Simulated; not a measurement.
# Se4Cu2Al2, a composed functional: a self-consistent calculation at fixed positions

Program: an electronic-structure code (development build), plane waves with its own PAW datasets. The cell is a slab in vacuum. It was generated, and needn't be a real material.

## Input

Lengths are in Å, energies in eV and positions fractional. Keys for the starting density, mixing and convergence are left out.

```yaml
crystal:
  lattice:
    - [6.744367, 0.0, 0.0]
    - [2.33326, 5.046282, 0.0]
    - [0.0, 0.0, 21.17782347]
  atoms:
    - { symbol: Se, position: [0.873787, 0.265705, 0.45752376] }
    - { symbol: Se, position: [0.285938, 0.586399, 0.40136325] }
    - { symbol: Se, position: [0.038061, 0.7151, 0.57987168] }
    - { symbol: Se, position: [0.522985, 0.024417, 0.51935776] }
    - { symbol: Cu, position: [0.407779, 0.849879, 0.59863675] }
    - { symbol: Cu, position: [0.570861, 0.723252, 0.42531293] }
    - { symbol: Al, position: [0.21985, 0.415289, 0.48562434] }
    - { symbol: Al, position: [0.763225, 0.133445, 0.55316998] }
kpoints:
  mp_grid: { grid: [3, 4, 1], shift: [0.5, 0.0, 0.0] }
magnetization:
  spin_polarized: false
scf:
  occupations: { method: fermi_dirac }
  lower_state_search: "off"
hamiltonian:
  pseudopotentials: { kind: paw }
  xc: { exchange: { b88: 0.47, rpbe: 0.53 }, correlation: vwn5 }
efield:
  axis: 3
  dipole_correction: true
basis:
  ecutwfc: 420
```

## Result

- Free energy: -36501.9948 eV per cell, -4562.7494 eV per atom (its zero depends on the PAW datasets)
- Energy extrapolated to zero smearing: -36501.9537 eV per cell
- Valence electrons: 108
- k-points at the start of the run: 7
- Spin: not polarised

Electrons near each atom are the smooth valence density's integral over a sphere (radii in Å: Se 1.40, Cu 1.40, Al 1.40). The spheres may overlap, only waves up to 11 Å⁻¹ are summed, and the values aren't ionic charges.

| Atom | Electrons |
|---|---|
| Se 1 | 15.00 |
| Se 2 | 15.14 |
| Se 3 | 15.05 |
| Se 4 | 15.46 |
| Cu 5 | 18.23 |
| Cu 6 | 18.25 |
| Al 7 | 2.28 |
| Al 8 | 2.50 |

Long-wave Fourier components of the smooth valence density, as its integral over the cell times exp(-iG·r), in electrons:

| h k l | d, Å | Re | Im |
|---|---|---|---|
| 0 0 1 | 21.178 | -95.6 | -0.80 |
| 0 0 2 | 10.589 | 63.1 | 2.09 |
| 0 0 3 | 7.059 | -21.9 | -4.07 |
| 1 0 0 | 6.122 | -23.2 | -7.29 |
| 1 0 1 | 5.881 | 24.3 | 6.60 |
| 1 0 -1 | 5.881 | 16.0 | 0.77 |
| 1 0 2 | 5.300 | -20.1 | 0.22 |
| 1 0 -2 | 5.300 | -4.14 | 10.4 |
| 0 0 4 | 5.295 | -14.6 | 6.43 |
| 1 1 0 | 5.078 | 0.39 | -14.0 |
| 0 1 0 | 5.046 | 4.17 | 33.5 |
| 1 1 1 | 4.938 | -0.80 | 5.07 |
| 1 1 -1 | 4.938 | 2.93 | 19.7 |
| 0 1 1 | 4.909 | -11.0 | -11.7 |

This state isn't known to be the ground state.
